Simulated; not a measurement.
# Bi2Eu2O4, PBEsol +U: a self-consistent calculation at fixed positions

Program: an electronic-structure code (development build), plane waves with its own PAW datasets. The cell is a known structure type with other elements put in, then strained and with its atoms displaced. It was generated, and needn't be a real material.

## Input

Lengths are in Å, energies in eV and positions fractional. Keys for the starting density, mixing and convergence are left out.

```yaml
crystal:
  lattice:
    - [3.948717, -0.055924, 0.059158]
    - [-0.055924, 3.848604, -0.070708]
    - [0.14416, -0.172307, 9.322394]
  atoms:
    - { symbol: Bi, position: [0.500085, 0.528752, 0.725713] }
    - { symbol: Bi, position: [0.47849, 0.487038, 0.258731] }
    - { symbol: Eu, position: [0.01631, 0.969225, 0.012789] }
    - { symbol: Eu, position: [0.013936, 0.970242, 0.49147] }
    - { symbol: O, position: [0.507465, 0.004555, 0.870361] }
    - { symbol: O, position: [0.990962, 0.476328, 0.864211] }
    - { symbol: O, position: [0.495111, 0.020171, 0.15215] }
    - { symbol: O, position: [0.004847, 0.499326, 0.144797] }
kpoints:
  mp_grid: { grid: [5, 5, 2], shift: [0.0, 0.0, 0.0] }
magnetization:
  spin_polarized: false
scf:
  occupations: { method: gaussian, width: 0.2663 }
hamiltonian:
  pseudopotentials: { kind: paw }
  xc: pbesol
  hubbard:
    projectors: all-electron-ortho-atomic
    sites: [{ species: Eu, l: f, u_eff: 3.22 }]
basis:
  ecutwfc: 420
```

## Result

- Free energy: -44041.1613 eV per cell, -5505.1452 eV per atom (its zero depends on the PAW datasets)
- Energy extrapolated to zero smearing: -44041.0426 eV per cell
- Valence electrons: 88
- k-points at the start of the run: 26
- Spin: not polarised

Electrons near each atom are the smooth valence density's integral over a sphere (radii in Å: Bi 1.40, Eu 1.40, O 0.95). The spheres may overlap, only waves up to 11 Å⁻¹ are summed, and the values aren't ionic charges.

| Atom | Electrons |
|---|---|
| Bi 1 | 12.73 |
| Bi 2 | 13.00 |
| Eu 3 | 14.91 |
| Eu 4 | 14.77 |
| O 5 | 5.60 |
| O 6 | 5.59 |
| O 7 | 5.73 |
| O 8 | 5.70 |

Eigenvalues of the Hubbard occupation matrices (for one spin):

- Eu 3 4f: 0.02 0.02 0.03 0.07 0.99 0.99 1.00
- Eu 4 4f: 0.00 0.00 0.01 0.34 0.99 0.99 1.00

Long-wave Fourier components of the smooth valence density, as its integral over the cell times exp(-iG·r), in electrons:

| h k l | d, Å | Re | Im |
|---|---|---|---|
| 0 0 1 | 9.315 | 12.0 | -2.91 |
| 0 0 2 | 4.657 | 0.01 | -2.29 |
| 1 0 0 | 3.946 | 3.64 | -3.35 |
| 0 1 0 | 3.845 | 3.41 | 3.78 |
| 1 0 1 | 3.673 | 0.07 | -1.14 |
| 0 1 -1 | 3.601 | 3.98 | 0.30 |
| 1 0 -1 | 3.595 | 4.12 | 1.29 |
| 0 1 1 | 3.510 | 0.06 | -2.48 |
| 0 0 3 | 3.105 | -11.2 | -0.81 |
| 1 0 2 | 3.056 | 34.2 | 0.11 |
| 0 1 -2 | 3.019 | 33.2 | 2.01 |
| 1 0 -2 | 2.968 | 34.6 | -1.57 |
| 0 1 2 | 2.914 | 33.7 | 4.24 |
| 1 -1 0 | 2.793 | 14.4 | -3.39 |

This state isn't known to be the ground state.
